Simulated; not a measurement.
# Hg2Bi4Se8, r2SCAN: a self-consistent calculation at fixed positions

Program: an electronic-structure code (development build), plane waves with its own PAW datasets. The cell is a known structure type with other elements put in, at an estimated volume. It was generated, and needn't be a real material.

## Input

Lengths are in Å, energies in eV and positions fractional. Keys for the starting density, mixing and convergence are left out.

```yaml
crystal:
  lattice:
    - [0.0, 4.267386, 0.0]
    - [7.446904, -2.133693, 0.0]
    - [-0.482404, 2.133693, -12.950728]
  atoms:
    - { symbol: Hg, position: [0.0, 0.0, 0.0] }
    - { symbol: Hg, position: [0.0, 0.5, 0.5] }
    - { symbol: Bi, position: [0.226, 0.0841, 0.6321] }
    - { symbol: Bi, position: [0.774, 0.9159, 0.3679] }
    - { symbol: Bi, position: [0.3499, 0.5619, 0.8621] }
    - { symbol: Bi, position: [0.6501, 0.4381, 0.1379] }
    - { symbol: Se, position: [0.6859, 0.307, 0.9352] }
    - { symbol: Se, position: [0.3141, 0.693, 0.0648] }
    - { symbol: Se, position: [0.9991, 0.8281, 0.8299] }
    - { symbol: Se, position: [0.0009, 0.1719, 0.1701] }
    - { symbol: Se, position: [0.6244, 0.8208, 0.572] }
    - { symbol: Se, position: [0.3756, 0.1792, 0.428] }
    - { symbol: Se, position: [0.8432, 0.3621, 0.6757] }
    - { symbol: Se, position: [0.1568, 0.6379, 0.3243] }
kpoints:
  mp_grid: { grid: [5, 3, 2], shift: [0.0, 0.5, 0.0] }
magnetization:
  spin_polarized: false
scf:
  occupations: { method: fermi_dirac }
  lower_state_search: "off"
hamiltonian:
  pseudopotentials: { kind: paw }
  xc: r2scan
basis:
  ecutwfc: 500
```

## Result

- Free energy: -121130.2334 eV per cell, -8652.1595 eV per atom (its zero depends on the PAW datasets)
- Energy extrapolated to zero smearing: -121130.2326 eV per cell
- Valence electrons: 228
- k-points at the start of the run: 16
- Spin: not polarised

Electrons near each atom are the smooth valence density's integral over a sphere (radii in Å: Hg 1.40, Bi 1.40, Se 1.40). The spheres may overlap, only waves up to 11 Å⁻¹ are summed, and the values aren't ionic charges.

| Atom | Electrons |
|---|---|
| Hg 1 | 18.58 |
| Hg 2 | 18.56 |
| Bi 3 | 12.61 |
| Bi 4 | 12.61 |
| Bi 5 | 12.59 |
| Bi 6 | 12.59 |
| Se 7 | 14.97 |
| Se 8 | 14.97 |
| Se 9 | 15.01 |
| Se 10 | 15.01 |
| Se 11 | 14.97 |
| Se 12 | 14.97 |
| Se 13 | 14.99 |
| Se 14 | 14.99 |

Long-wave Fourier components of the smooth valence density, as its integral over the cell times exp(-iG·r), in electrons:

| h k l | d, Å | Re | Im |
|---|---|---|---|
| 0 0 1 | 12.951 | 0.79 | 0.00 |
| 0 1 0 | 7.442 | -4.51 | 0.00 |
| 0 1 -1 | 6.559 | 1.47 | 0.00 |
| 0 0 2 | 6.475 | 34.4 | 0.00 |
| 0 1 1 | 6.351 | -1.10 | 0.00 |
| 0 1 -2 | 4.978 | 24.9 | 0.00 |
| 0 1 2 | 4.797 | -12.7 | 0.00 |
| 0 0 3 | 4.317 | 1.86 | 0.00 |
| 1 0 0 | 4.058 | 33.0 | 0.00 |
| 1 -1 1 | 4.058 | 33.0 | 0.00 |
| 1 0 1 | 4.045 | -5.82 | 0.00 |
| 1 -1 0 | 4.045 | -5.82 | 0.00 |
| 0 1 -3 | 3.796 | 24.7 | 0.00 |
| 0 2 0 | 3.721 | 0.26 | 0.00 |

This state isn't known to be the ground state.
